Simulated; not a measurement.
# U2, PBE: a self-consistent calculation at fixed positions

Program: an electronic-structure code (development build), plane waves with its own PAW datasets. The cell matches entry 4124712 of the Crystallography Open Database, at 1.022 times its volume per atom.

## Input

Lengths are in Å, energies in eV and positions fractional. Keys for the starting density, mixing and convergence are left out.

```yaml
crystal:
  lattice:
    - [1.4392065, 2.9589844, 0.0]
    - [1.4392065, -2.9589844, 0.0]
    - [0.0, 0.0, -4.99039064]
  atoms:
    - { symbol: U, position: [0.105, 0.895, 0.75] }
    - { symbol: U, position: [0.895, 0.105, 0.25] }
kpoints:
  mp_grid: { grid: [7, 7, 4], shift: [0.0, 0.0, 0.0] }
magnetization:
  spin_polarized: false
scf:
  occupations: { method: fermi_dirac }
hamiltonian:
  pseudopotentials: { kind: paw }
  xc: pbe
basis:
  ecutwfc: 420
```

## Result

- Free energy: -28181.0753 eV per cell, -14090.5376 eV per atom (its zero depends on the PAW datasets)
- Energy extrapolated to zero smearing: -28180.9899 eV per cell
- Valence electrons: 28
- k-points at the start of the run: 48
- Spin: not polarised

Electrons near each atom are the smooth valence density's integral over a sphere (radii in Å: U 1.40). The spheres may overlap, only waves up to 11 Å⁻¹ are summed, and the values aren't ionic charges.

| Atom | Electrons |
|---|---|
| U 1 | 11.48 |
| U 2 | 11.48 |

Long-wave Fourier components of the smooth valence density, as the integral over the cell of the density times exp(-iG·r), in electrons:

| h k l | d, Å | Re | Im |
|---|---|---|---|
| 1 -1 0 | 2.959 | 2.69 | 0.00 |
| 0 1 0 | 2.588 | 6.50 | 0.00 |
| 1 0 0 | 2.588 | 6.50 | 0.00 |
| 1 -1 1 | 2.545 | 7.54 | 0.00 |
| 1 -1 -1 | 2.545 | -7.54 | 0.00 |
| 0 0 2 | 2.495 | -7.39 | 0.00 |
| 0 1 1 | 2.298 | -3.63 | 0.00 |
| 0 1 -1 | 2.298 | 3.63 | 0.00 |
| 1 0 1 | 2.298 | 3.63 | 0.00 |
| 1 0 -1 | 2.298 | -3.63 | 0.00 |
| 1 -1 2 | 1.907 | -0.73 | 0.00 |
| 1 -1 -2 | 1.907 | -0.73 | 0.00 |
| 0 1 2 | 1.796 | -1.81 | 0.00 |
| 0 1 -2 | 1.796 | -1.81 | 0.00 |

This state isn't known to be the ground state.
